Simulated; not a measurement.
# O4Hg2Cs4, PBE: a self-consistent calculation at fixed positions

Program: an electronic-structure code (development build), plane waves with its own PAW datasets. The cell is disordered. It was generated, and needn't be a real material.

## Input

Lengths are in Å, energies in eV and positions fractional. Keys for the starting density, mixing and convergence are left out.

```yaml
crystal:
  lattice:
    - [6.968341, 0.005313, 0.505938]
    - [-0.933105, 5.547525, 0.339446]
    - [0.807902, -0.239514, 7.632614]
  atoms:
    - { symbol: O, position: [0.53521, 0.07123, 0.681714] }
    - { symbol: O, position: [0.110956, 0.04674, 0.459776] }
    - { symbol: O, position: [0.316818, 0.046418, 0.579222] }
    - { symbol: O, position: [0.888072, 0.698775, 0.37697] }
    - { symbol: Hg, position: [0.718184, 0.077459, 0.419796] }
    - { symbol: Hg, position: [0.502931, 0.489495, 0.84862] }
    - { symbol: Cs, position: [0.576455, 0.001043, 0.039484] }
    - { symbol: Cs, position: [0.467449, 0.52976, 0.435493] }
    - { symbol: Cs, position: [0.977235, 0.666228, 0.729772] }
    - { symbol: Cs, position: [0.09705, 0.297657, 0.123213] }
kpoints:
  mp_grid: { grid: [3, 3, 3], shift: [0.5, 0.5, 0.0] }
magnetization:
  spin_polarized: false
scf:
  occupations: { method: fermi_dirac }
  lower_state_search: "off"
hamiltonian:
  pseudopotentials: { kind: paw }
  xc: pbe
basis:
  ecutwfc: 420
```

## Result

- Free energy: -52571.1092 eV per cell, -5257.1109 eV per atom (its zero depends on the PAW datasets)
- Energy extrapolated to zero smearing: -52571.0016 eV per cell
- Valence electrons: 100
- k-points at the start of the run: 14
- Spin: not polarised

Electrons near each atom are the smooth valence density's integral over a sphere (radii in Å: O 0.95, Hg 1.40, Cs 1.40). The spheres may overlap, only waves up to 11 Å⁻¹ are summed, and the values aren't ionic charges.

| Atom | Electrons |
|---|---|
| O 1 | 5.45 |
| O 2 | 5.33 |
| O 3 | 5.34 |
| O 4 | 5.34 |
| Hg 5 | 18.59 |
| Hg 6 | 18.60 |
| Cs 7 | 6.72 |
| Cs 8 | 6.72 |
| Cs 9 | 6.69 |
| Cs 10 | 6.71 |

Long-wave Fourier components of the smooth valence density, as the integral over the cell of the density times exp(-iG·r), in electrons:

| h k l | d, Å | Re | Im |
|---|---|---|---|
| 0 0 1 | 7.551 | -18.5 | 5.97 |
| 1 0 0 | 6.783 | -21.1 | 13.0 |
| 1 0 1 | 5.573 | 0.84 | -24.8 |
| 0 1 0 | 5.558 | 7.20 | -8.88 |
| 1 -1 0 | 4.695 | 6.74 | 2.07 |
| 1 0 -1 | 4.645 | -14.6 | 8.12 |
| 0 1 1 | 4.567 | -27.4 | -13.0 |
| 0 1 -1 | 4.391 | -18.5 | 14.7 |
| 1 -1 1 | 4.160 | 22.5 | 9.85 |
| 1 1 0 | 3.989 | 4.29 | 15.9 |
| 1 -1 -1 | 3.834 | -7.17 | -2.56 |
| 0 0 2 | 3.776 | 9.43 | 21.8 |
| 1 1 1 | 3.744 | 1.41 | -1.98 |
| 1 0 2 | 3.587 | -18.5 | -8.83 |

This state isn't known to be the ground state.
